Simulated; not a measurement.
# O2Br2Bi2, PBE with spin-orbit coupling: a self-consistent calculation at fixed positions

Program: an electronic-structure code (development build), plane waves with its own PAW datasets. The cell matches entry 1539092 of the Crystallography Open Database, at 1.031 times its volume per atom.

## Input

Lengths are in Å, energies in eV and positions fractional. Keys for the starting density, mixing and convergence are left out.

```yaml
crystal:
  lattice:
    - [3.96314, 0.0, 0.0]
    - [0.0, 3.96314, 0.0]
    - [0.0, 0.0, 8.174798]
  atoms:
    - { symbol: O, position: [0.0, 0.0, 0.0] }
    - { symbol: O, position: [0.5, 0.5, 0.0] }
    - { symbol: Br, position: [0.0, 0.5, 0.653] }
    - { symbol: Br, position: [0.5, 0.0, 0.347] }
    - { symbol: Bi, position: [0.0, 0.5, 0.154] }
    - { symbol: Bi, position: [0.5, 0.0, 0.846] }
kpoints:
  mp_grid: { grid: [5, 5, 3], shift: [0.5, 0.5, 0.0] }
magnetization:
  noncollinear: true
  spin_orbit: true
scf:
  occupations: { method: fermi_dirac }
hamiltonian:
  pseudopotentials: { kind: paw_fr }
  xc: pbe
basis:
  ecutwfc: 420
```

## Result

- Free energy: -31579.6554 eV per cell, -5263.2759 eV per atom (its zero depends on the PAW datasets)
- Energy extrapolated to zero smearing: -31579.6553 eV per cell
- Valence electrons: 56
- k-points at the start of the run: 12
- Spin: spinor wavefunctions, with every site's spin moment under 0.01 μB

Electrons near each atom are the smooth valence density's integral over a sphere (radii in Å: O 0.95, Br 1.40, Bi 1.40). The spheres may overlap, only waves up to 11 Å⁻¹ are summed, and the values aren't ionic charges.

| Atom | Electrons |
|---|---|
| O 1 | 5.62 |
| O 2 | 5.62 |
| Br 3 | 6.05 |
| Br 4 | 6.05 |
| Bi 5 | 12.61 |
| Bi 6 | 12.61 |

Long-wave Fourier components of the smooth valence density, as its integral over the cell times exp(-iG·r), in electrons:

| h k l | d, Å | Re | Im |
|---|---|---|---|
| 0 0 1 | 8.175 | 19.6 | 0.00 |
| 0 0 2 | 4.087 | 0.03 | 0.00 |
| 0 1 1 | 3.566 | 0.00 | 8.91 |
| 0 1 -1 | 3.566 | 0.00 | -8.91 |
| 1 0 1 | 3.566 | 0.00 | -8.91 |
| 1 0 -1 | 3.566 | 0.00 | 8.91 |
| 0 1 2 | 2.845 | 0.00 | 18.6 |
| 0 1 -2 | 2.845 | 0.00 | -18.6 |
| 1 0 2 | 2.845 | 0.00 | -18.6 |
| 1 0 -2 | 2.845 | 0.00 | 18.6 |
| 1 1 0 | 2.802 | -11.0 | 0.00 |
| 1 -1 0 | 2.802 | -11.0 | 0.00 |
| 0 0 3 | 2.725 | -0.90 | 0.00 |
| 1 1 1 | 2.651 | 2.97 | 0.00 |

This state isn't known to be the ground state.
